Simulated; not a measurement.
# Ca2Cd2F10, BLYP: a self-consistent calculation at fixed positions

Program: an electronic-structure code (development build), plane waves with its own PAW datasets. The cell is a known structure type with other elements put in, then strained and with its atoms displaced. It was generated, and needn't be a real material.

## Input

Lengths are in Å, energies in eV and positions fractional. Keys for the starting density, mixing and convergence are left out.

```yaml
crystal:
  lattice:
    - [4.545467, 3.285399, 0.000799]
    - [4.548117, -3.289054, 0.057069]
    - [3.202481, 0.058005, -6.880457]
  atoms:
    - { symbol: Ca, position: [0.546276, 0.456143, 0.741192] }
    - { symbol: Ca, position: [0.453294, 0.538048, 0.250436] }
    - { symbol: Cd, position: [0.996993, 0.005006, 0.994354] }
    - { symbol: Cd, position: [0.002169, 0.998375, 0.498527] }
    - { symbol: F, position: [0.93932, 0.051482, 0.754223] }
    - { symbol: F, position: [0.053473, 0.939517, 0.252368] }
    - { symbol: F, position: [0.717761, 0.295911, 0.027346] }
    - { symbol: F, position: [0.703936, 0.274453, 0.476347] }
    - { symbol: F, position: [0.270421, 0.701501, 0.979385] }
    - { symbol: F, position: [0.299142, 0.719255, 0.525998] }
    - { symbol: F, position: [0.765074, 0.794773, 0.113077] }
    - { symbol: F, position: [0.204485, 0.238635, 0.392803] }
    - { symbol: F, position: [0.240845, 0.199178, 0.890098] }
    - { symbol: F, position: [0.796944, 0.760594, 0.606431] }
kpoints:
  mp_grid: { grid: [4, 4, 3], shift: [0.5, 0.0, 0.5] }
magnetization:
  spin_polarized: false
scf:
  occupations: { method: methfessel_paxton, width: 0.072 }
  lower_state_search: "off"
hamiltonian:
  pseudopotentials: { kind: paw }
  xc: blyp
total_charge: -1
basis:
  ecutwfc: 420
```

## Result

- Free energy: -28290.6023 eV per cell, -2020.7573 eV per atom (its zero depends on the PAW datasets)
- Energy extrapolated to zero smearing: -28290.6022 eV per cell
- Valence electrons: 131
- k-points at the start of the run: 24
- Spin: not polarised

Electrons near each atom are the smooth valence density's integral over a sphere (radii in Å: Ca 1.40, Cd 1.40, F 0.96). The spheres may overlap, only waves up to 11 Å⁻¹ are summed, and the values aren't ionic charges.

| Atom | Electrons |
|---|---|
| Ca 1 | 8.45 |
| Ca 2 | 8.46 |
| Cd 3 | 20.58 |
| Cd 4 | 20.49 |
| F 5 | 6.86 |
| F 6 | 6.83 |
| F 7 | 6.82 |
| F 8 | 6.82 |
| F 9 | 6.81 |
| F 10 | 6.81 |
| F 11 | 6.81 |
| F 12 | 6.82 |
| F 13 | 6.82 |
| F 14 | 6.81 |

Long-wave Fourier components of the smooth valence density, as its integral over the cell times exp(-iG·r), in electrons:

| h k l | d, Å | Re | Im |
|---|---|---|---|
| 0 0 1 | 6.900 | -0.67 | 0.13 |
| 0 1 0 | 5.166 | 30.0 | -0.27 |
| 1 0 0 | 5.126 | 30.1 | 0.26 |
| 1 0 1 | 4.783 | -4.37 | 0.50 |
| 0 1 1 | 4.733 | 5.43 | 0.10 |
| 1 1 1 | 4.458 | 0.57 | 0.60 |
| 1 1 0 | 4.134 | 59.2 | 1.37 |
| 0 1 -1 | 3.719 | -2.79 | -1.28 |
| 1 0 -1 | 3.666 | 3.77 | -0.02 |
| 0 0 2 | 3.450 | 32.2 | 0.45 |
| 1 1 2 | 3.447 | 30.4 | -0.02 |
| 1 0 2 | 3.308 | 47.2 | 1.89 |
| 1 -1 0 | 3.287 | 49.2 | -0.34 |
| 0 1 2 | 3.265 | 46.7 | 2.21 |

This state isn't known to be the ground state.
